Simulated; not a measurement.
# Ru2HoGe2, a composed functional +U: a self-consistent calculation at fixed positions

Program: an electronic-structure code (development build), plane waves with its own PAW datasets. The cell is a known structure type with other elements put in, at an estimated volume. It was generated, and needn't be a real material.

## Input

Lengths are in Å, energies in eV and positions fractional. Keys for the starting density, mixing and convergence are left out.

```yaml
crystal:
  lattice:
    - [0.0, 4.309689, 0.0]
    - [4.309689, 0.0, 0.0]
    - [2.154845, 2.154845, -4.933464]
  atoms:
    - { symbol: Ru, position: [0.75, 0.25, 0.5] }
    - { symbol: Ru, position: [0.25, 0.75, 0.5] }
    - { symbol: Ho, position: [0.0, 0.0, 0.0] }
    - { symbol: Ge, position: [0.375, 0.375, 0.25] }
    - { symbol: Ge, position: [0.625, 0.625, 0.75] }
kpoints:
  mp_grid: { grid: [5, 5, 4], shift: [0.5, 0.5, 0.0] }
magnetization:
  spin_polarized: false
scf:
  occupations: { method: fermi_dirac }
hamiltonian:
  pseudopotentials: { kind: paw }
  xc: { exchange: r2scan, correlation: pbe }
  hubbard:
    projectors: atomic
    sites: [{ species: Ho, l: f, u: 5.38, j: 0.91 }]
basis:
  ecutwfc: 500
```

## Result

- Free energy: -31712.6530 eV per cell, -6342.5306 eV per atom (its zero depends on the PAW datasets)
- Energy extrapolated to zero smearing: -31712.5732 eV per cell
- Valence electrons: 81
- k-points at the start of the run: 51 (the crystal's symmetry wasn't imposed)
- Spin: not polarised

Electrons near each atom are the smooth valence density's integral over a sphere (radii in Å: Ru 1.40, Ho 1.40, Ge 1.40). The spheres may overlap, only waves up to 11 Å⁻¹ are summed, and the values aren't ionic charges.

| Atom | Electrons |
|---|---|
| Ru 1 | 15.30 |
| Ru 2 | 15.30 |
| Ho 3 | 18.66 |
| Ge 4 | 13.41 |
| Ge 5 | 13.41 |

Eigenvalues of the Hubbard occupation matrices (for one spin):

- Ho 3 4f: 0.01 0.16 1.00 1.00 1.00 1.00 1.00

Long-wave Fourier components of the smooth valence density, as its integral over the cell times exp(-iG·r), in electrons:

| h k l | d, Å | Re | Im |
|---|---|---|---|
| 0 0 1 | 4.934 | -9.18 | 0.00 |
| 0 1 1 | 3.949 | 0.08 | 0.00 |
| 1 0 1 | 3.949 | 0.08 | 0.00 |
| 0 1 0 | 3.949 | 0.08 | 0.00 |
| 1 0 0 | 3.949 | 0.08 | 0.00 |
| 1 -1 0 | 3.047 | 13.5 | 0.00 |
| 1 1 1 | 3.047 | 13.5 | 0.00 |
| 0 1 2 | 2.615 | 24.7 | 0.00 |
| 1 0 2 | 2.615 | 24.7 | 0.00 |
| 0 1 -1 | 2.615 | 24.7 | 0.00 |
| 1 0 -1 | 2.615 | 24.7 | 0.00 |
| 1 1 2 | 2.593 | 28.7 | 0.00 |
| 1 -1 1 | 2.593 | 28.7 | 0.00 |
| 1 -1 -1 | 2.593 | 28.7 | 0.00 |

This state isn't known to be the ground state.
